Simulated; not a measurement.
# B2In2, HSE06 with spin-orbit coupling: a self-consistent calculation at fixed positions

Program: an electronic-structure code (development build), plane waves with its own PAW datasets. The cell is a known structure type with other elements put in, then strained and with its atoms displaced. It was generated, and needn't be a real material.

## Input

Lengths are in Å, energies in eV and positions fractional. Keys for the starting density, mixing and convergence are left out.

```yaml
crystal:
  lattice:
    - [1.713724, 2.962582, 0.002363]
    - [-1.714219, 2.962868, 0.001353]
    - [0.001394, 0.002959, 4.739003]
  atoms:
    - { symbol: B, position: [0.030327, 0.00786, 0.029813] }
    - { symbol: B, position: [0.027106, 0.031729, 0.464838] }
    - { symbol: In, position: [0.307161, 0.439166, 0.324562] }
    - { symbol: In, position: [0.582544, 0.70266, 0.768105] }
kpoints:
  mp_grid: { grid: [4, 4, 2], shift: [0, 0, 0] }
magnetization:
  noncollinear: true
  spin_orbit: true
scf:
  occupations: { method: fermi_dirac }
hamiltonian:
  pseudopotentials: { kind: paw_fr }
  xc: hse06
basis:
  ecutwfc: 420
```

## Result

The hybrid ran on the mesh above. Its free energy and density were then corrected to a 6×6×4 mesh, by adding the change that a PBE run showed between the two meshes.

- Free energy: -11504.0205 eV per cell, -2876.0051 eV per atom (its zero depends on the PAW datasets)
- Valence electrons: 32
- k-points at the start of the run: 20
- Spin: spinor wavefunctions, with every site's spin moment under 0.01 μB

Electrons near each atom are the smooth valence density's integral over a sphere (radii in Å: B 1.15, In 1.40). The spheres may overlap, only waves up to 11 Å⁻¹ are summed, and the values aren't ionic charges.

| Atom | Electrons |
|---|---|
| B 1 | 2.94 |
| B 2 | 3.38 |
| In 3 | 12.38 |
| In 4 | 12.00 |

Long-wave Fourier components of the smooth valence density, as its integral over the cell times exp(-iG·r), in electrons:

| h k l | d, Å | Re | Im |
|---|---|---|---|
| 0 0 1 | 4.739 | -3.43 | 0.12 |
| 0 1 0 | 2.967 | -6.33 | 4.03 |
| 1 0 0 | 2.967 | -6.35 | -3.84 |
| 1 1 0 | 2.963 | 0.87 | -0.69 |
| 1 0 1 | 2.516 | -8.20 | -0.86 |
| 0 1 1 | 2.515 | -5.79 | 4.95 |
| 0 1 -1 | 2.515 | 10.6 | -1.10 |
| 1 1 1 | 2.514 | 11.6 | -5.06 |
| 1 0 -1 | 2.514 | 8.83 | 6.93 |
| 1 1 -1 | 2.511 | -11.8 | -1.81 |
| 0 0 2 | 2.369 | -7.50 | 6.26 |
| 1 0 2 | 1.853 | 7.78 | -1.82 |
| 0 1 2 | 1.852 | 4.51 | -6.43 |
| 1 1 2 | 1.852 | -0.91 | 1.10 |

This state isn't known to be the ground state.
